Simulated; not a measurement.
# Lu2Sr2Cu2Se6, PBE: a self-consistent calculation at fixed positions

Program: an electronic-structure code (development build), plane waves with its own PAW datasets. The cell is a known structure type with other elements put in, then strained and with its atoms displaced. It was generated, and needn't be a real material.

## Input

Lengths are in Å, energies in eV and positions fractional. Keys for the starting density, mixing and convergence are left out.

```yaml
crystal:
  lattice:
    - [4.0316, 0.044845, 0.090296]
    - [1.941554, -6.6086, 0.02603]
    - [-0.231349, -0.029585, -10.80661]
  atoms:
    - { symbol: Lu, position: [0.041187, 0.974237, 0.02729] }
    - { symbol: Lu, position: [0.013957, 0.967181, 0.497593] }
    - { symbol: Sr, position: [0.722436, 0.493372, 0.771805] }
    - { symbol: Sr, position: [0.251335, 0.512075, 0.255411] }
    - { symbol: Cu, position: [0.442196, 0.070902, 0.759002] }
    - { symbol: Cu, position: [0.515372, 0.973969, 0.242759] }
    - { symbol: Se, position: [0.370951, 0.262083, 0.947316] }
    - { symbol: Se, position: [0.628454, 0.734389, 0.444273] }
    - { symbol: Se, position: [0.606091, 0.745907, 0.063481] }
    - { symbol: Se, position: [0.34411, 0.292996, 0.584998] }
    - { symbol: Se, position: [0.094408, 0.892817, 0.750233] }
    - { symbol: Se, position: [0.005203, 0.114365, 0.270107] }
kpoints:
  mp_grid: { grid: [5, 3, 2], shift: [0.5, 0.0, 0.0] }
magnetization:
  spin_polarized: false
scf:
  occupations: { method: fermi_dirac }
  lower_state_search: "off"
hamiltonian:
  pseudopotentials: { kind: paw }
  xc: pbe
basis:
  ecutwfc: 420
```

## Result

- Free energy: -82633.1093 eV per cell, -6886.0924 eV per atom (its zero depends on the PAW datasets)
- Energy extrapolated to zero smearing: -82633.1058 eV per cell
- Valence electrons: 204
- k-points at the start of the run: 16
- Spin: not polarised

Electrons near each atom are the smooth valence density's integral over a sphere (radii in Å: Lu 1.40, Sr 1.40, Cu 1.40, Se 1.40). The spheres may overlap, only waves up to 11 Å⁻¹ are summed, and the values aren't ionic charges.

| Atom | Electrons |
|---|---|
| Lu 1 | 23.01 |
| Lu 2 | 22.94 |
| Sr 3 | 8.00 |
| Sr 4 | 7.97 |
| Cu 5 | 18.99 |
| Cu 6 | 19.01 |
| Se 7 | 15.15 |
| Se 8 | 15.22 |
| Se 9 | 15.31 |
| Se 10 | 15.07 |
| Se 11 | 15.39 |
| Se 12 | 15.55 |

Long-wave Fourier components of the smooth valence density, as its integral over the cell times exp(-iG·r), in electrons:

| h k l | d, Å | Re | Im |
|---|---|---|---|
| 0 0 1 | 10.799 | 1.57 | -2.71 |
| 0 1 0 | 6.630 | 77.7 | 3.65 |
| 0 1 1 | 5.662 | 18.5 | -8.64 |
| 0 1 -1 | 5.638 | -13.1 | 4.64 |
| 0 0 2 | 5.399 | 4.05 | -4.94 |
| 0 1 2 | 4.197 | -1.49 | 10.4 |
| 0 1 -2 | 4.177 | -5.62 | 17.7 |
| 1 0 0 | 3.878 | -5.19 | -21.2 |
| 1 1 0 | 3.831 | -2.23 | -7.56 |
| 1 0 -1 | 3.701 | -22.8 | 1.55 |
| 1 1 -1 | 3.657 | 12.7 | -3.10 |
| 1 0 1 | 3.600 | 8.58 | -8.26 |
| 0 0 3 | 3.599 | 1.02 | -10.2 |
| 1 1 1 | 3.565 | -18.4 | -4.14 |

This state isn't known to be the ground state.
